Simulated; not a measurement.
# Pb2Sb2O4Cl2, a composed functional: a self-consistent calculation at fixed positions

Program: an electronic-structure code (development build), plane waves with its own PAW datasets. The cell is a known structure type with other elements put in, at an estimated volume, with no exact symmetry. It was generated, and needn't be a real material.

## Input

Lengths are in Å, energies in eV and positions fractional. Keys for the starting density, mixing and convergence are left out.

```yaml
crystal:
  lattice:
    - [5.64385818, -0.00841466, 0.00891802]
    - [2.83112435, -6.19814791, 0.01263102]
    - [-0.00867135, 0.00727158, -5.54807423]
  atoms:
    - { symbol: Pb, position: [0.384192, 0.239774, 0.748268] }
    - { symbol: Pb, position: [0.615008, 0.761435, 0.246811] }
    - { symbol: Sb, position: [0.085847, 0.840286, 0.753145] }
    - { symbol: Sb, position: [0.908636, 0.161251, 0.250469] }
    - { symbol: O, position: [0.221848, 0.000686, 0.005294] }
    - { symbol: O, position: [0.786232, 0.006178, 0.500837] }
    - { symbol: O, position: [0.788017, 0.999504, 0.999215] }
    - { symbol: O, position: [0.22954, 0.003249, 0.505805] }
    - { symbol: Cl, position: [0.740803, 0.501634, 0.737328] }
    - { symbol: Cl, position: [0.257804, 0.487014, 0.247964] }
kpoints:
  mp_grid: { grid: [4, 3, 3], shift: [0.0, 0.5, 0.5] }
magnetization:
  spin_polarized: false
scf:
  occupations: { method: fermi_dirac }
  lower_state_search: "off"
hamiltonian:
  pseudopotentials: { kind: paw }
  xc: { exchange: b88, correlation: lyp }
basis:
  ecutwfc: 420
```

## Result

- Free energy: -41321.3330 eV per cell, -4132.1333 eV per atom (its zero depends on the PAW datasets)
- Energy extrapolated to zero smearing: -41321.3330 eV per cell
- Valence electrons: 96
- k-points at the start of the run: 19
- Spin: not polarised

Electrons near each atom are the smooth valence density's integral over a sphere (radii in Å: Pb 1.40, Sb 1.40, O 0.95, Cl 1.28). The spheres may overlap, only waves up to 11 Å⁻¹ are summed, and the values aren't ionic charges.

| Atom | Electrons |
|---|---|
| Pb 1 | 11.78 |
| Pb 2 | 11.77 |
| Sb 3 | 13.18 |
| Sb 4 | 13.22 |
| O 5 | 5.69 |
| O 6 | 5.72 |
| O 7 | 5.72 |
| O 8 | 5.67 |
| Cl 9 | 6.20 |
| Cl 10 | 6.20 |

Long-wave Fourier components of the smooth valence density, as its integral over the cell times exp(-iG·r), in electrons:

| h k l | d, Å | Re | Im |
|---|---|---|---|
| 0 1 0 | 6.194 | 25.7 | -0.86 |
| 0 0 1 | 5.548 | -0.08 | 0.06 |
| 1 1 0 | 5.142 | 10.4 | 0.04 |
| 1 0 0 | 5.130 | 7.74 | 0.12 |
| 0 1 -1 | 4.138 | 0.07 | 0.71 |
| 0 1 1 | 4.127 | 0.80 | 0.87 |
| 1 1 -1 | 3.779 | 12.9 | 0.14 |
| 1 0 -1 | 3.770 | -13.4 | -0.50 |
| 1 1 1 | 3.764 | -12.4 | 0.70 |
| 1 0 1 | 3.763 | 14.2 | -0.17 |
| 1 2 0 | 3.337 | 16.6 | -0.30 |
| 1 -1 0 | 3.328 | 14.3 | -0.08 |
| 0 2 0 | 3.097 | 2.62 | 0.17 |
| 1 2 -1 | 2.865 | 34.3 | 0.40 |

This state isn't known to be the ground state.
